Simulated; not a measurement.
# CsP3Zn4, a composed functional: a self-consistent calculation at fixed positions

Program: an electronic-structure code (development build), plane waves with its own PAW datasets. The cell is strained, with displaced atoms. It was generated, and needn't be a real material.

## Input

Lengths are in Å, energies in eV and positions fractional. Keys for the starting density, mixing and convergence are left out.

```yaml
crystal:
  lattice:
    - [4.062162, -0.045034, -0.111654]
    - [-0.045034, 4.216042, -0.035429]
    - [-0.282397, -0.089607, 10.435117]
  atoms:
    - { symbol: Cs, position: [0.029574, 0.975107, 0.491421] }
    - { symbol: P, position: [0.470322, 0.522728, 0.260719] }
    - { symbol: P, position: [0.50657, 0.528121, 0.718334] }
    - { symbol: P, position: [0.93091, 0.978339, 0.981953] }
    - { symbol: Zn, position: [0.018594, 0.515041, 0.159494] }
    - { symbol: Zn, position: [0.51011, 0.998201, 0.149695] }
    - { symbol: Zn, position: [0.971838, 0.465525, 0.843991] }
    - { symbol: Zn, position: [0.506663, 0.985951, 0.841177] }
kpoints:
  mp_grid: { grid: [3, 3, 1], shift: [0, 0, 0] }
magnetization:
  spin_polarized: false
scf:
  occupations: { method: fermi_dirac, width: 0.0751 }
hamiltonian:
  pseudopotentials: { kind: paw }
  xc: { exchange: pbe, correlation: pbe, exx: { coeff: 0.385 } }
basis:
  ecutwfc: 420
```

## Result

The hybrid ran on the mesh above. Its free energy and density were then corrected to a 5×4×2 mesh, by adding the change that a PBE run showed between the two meshes.

- Free energy: -21225.4500 eV per cell, -2653.1812 eV per atom (its zero depends on the PAW datasets)
- Valence electrons: 72
- k-points at the start of the run: 5
- Spin: not polarised

Electrons near each atom are the smooth valence density's integral over a sphere (radii in Å: Cs 1.40, P 1.39, Zn 1.40). The spheres may overlap, only waves up to 11 Å⁻¹ are summed, and the values aren't ionic charges.

| Atom | Electrons |
|---|---|
| Cs 1 | 6.70 |
| P 2 | 4.84 |
| P 3 | 4.61 |
| P 4 | 4.69 |
| Zn 5 | 11.42 |
| Zn 6 | 11.25 |
| Zn 7 | 11.34 |
| Zn 8 | 11.46 |

Long-wave Fourier components of the smooth valence density, as its integral over the cell times exp(-iG·r), in electrons:

| h k l | d, Å | Re | Im |
|---|---|---|---|
| 0 0 1 | 10.422 | 21.0 | 0.32 |
| 0 0 2 | 5.211 | -13.4 | 0.28 |
| 0 1 0 | 4.215 | 1.87 | 2.00 |
| 1 0 0 | 4.057 | 1.08 | 1.52 |
| 0 1 -1 | 3.932 | -2.18 | -1.26 |
| 0 1 1 | 3.883 | 1.33 | 0.07 |
| 1 0 -1 | 3.853 | 1.45 | 3.39 |
| 1 0 1 | 3.712 | -4.43 | 2.40 |
| 0 0 3 | 3.474 | -35.1 | -0.40 |
| 0 1 -2 | 3.306 | 8.66 | -0.86 |
| 1 0 -2 | 3.290 | 11.2 | -1.70 |
| 0 1 2 | 3.249 | 12.0 | 1.13 |
| 1 0 2 | 3.119 | 5.75 | 1.75 |
| 1 -1 0 | 2.956 | -25.4 | 2.71 |

This state isn't known to be the ground state.
